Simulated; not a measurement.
# Yb2Pt4, r2SCAN: a self-consistent calculation at fixed positions

Program: an electronic-structure code (development build), plane waves with its own PAW datasets. The cell is a known structure type with other elements put in, at an estimated volume. It was generated, and needn't be a real material.

## Input

Lengths are in Å, energies in eV and positions fractional. Keys for the starting density, mixing and convergence are left out.

```yaml
crystal:
  lattice:
    - [0.0, 5.05436113, 0.0]
    - [4.4380142, -2.52718056, 0.0]
    - [0.0, 0.0, -5.01105318]
  atoms:
    - { symbol: Yb, position: [0.22, 0.0, 0.75] }
    - { symbol: Yb, position: [0.78, 0.0, 0.25] }
    - { symbol: Pt, position: [0.887, 0.334, 0.75] }
    - { symbol: Pt, position: [0.113, 0.666, 0.25] }
    - { symbol: Pt, position: [0.447, 0.334, 0.25] }
    - { symbol: Pt, position: [0.553, 0.666, 0.75] }
kpoints:
  mp_grid: { grid: [4, 4, 4], shift: [0.0, 0.0, 0.5] }
magnetization:
  spin_polarized: false
scf:
  occupations: { method: fermi_dirac }
  lower_state_search: standard
hamiltonian:
  pseudopotentials: { kind: paw }
  xc: r2scan
basis:
  ecutwfc: 500
```

## Result

- Free energy: -77763.1358 eV per cell, -12960.5226 eV per atom (its zero depends on the PAW datasets)
- Energy extrapolated to zero smearing: -77762.9188 eV per cell
- Valence electrons: 120
- k-points at the start of the run: 14
- Spin: not polarised

Electrons near each atom are the smooth valence density's integral over a sphere (radii in Å: Yb 1.40, Pt 1.40). The spheres may overlap, only waves up to 11 Å⁻¹ are summed, and the values aren't ionic charges.

| Atom | Electrons |
|---|---|
| Yb 1 | 22.17 |
| Yb 2 | 22.17 |
| Pt 3 | 16.99 |
| Pt 4 | 16.99 |
| Pt 5 | 16.99 |
| Pt 6 | 16.99 |

Long-wave Fourier components of the smooth valence density, as the integral over the cell of the density times exp(-iG·r), in electrons:

| h k l | d, Å | Re | Im |
|---|---|---|---|
| 0 1 0 | 4.438 | 10.8 | 0.00 |
| 1 0 0 | 4.392 | 2.07 | 0.00 |
| 1 -1 0 | 4.392 | 2.07 | 0.00 |
| 1 0 1 | 3.303 | 10.8 | 0.00 |
| 1 0 -1 | 3.303 | -10.8 | 0.00 |
| 1 -1 1 | 3.303 | 10.8 | 0.00 |
| 1 -1 -1 | 3.303 | -10.8 | 0.00 |
| 1 1 0 | 2.553 | 12.3 | 0.00 |
| 1 -2 0 | 2.553 | 12.3 | 0.00 |
| 2 -1 0 | 2.527 | -60.9 | 0.00 |
| 0 0 2 | 2.506 | -64.9 | 0.00 |
| 1 1 1 | 2.275 | 57.3 | 0.00 |
| 1 1 -1 | 2.275 | -57.3 | 0.00 |
| 1 -2 1 | 2.275 | 57.3 | 0.00 |

This state isn't known to be the ground state.
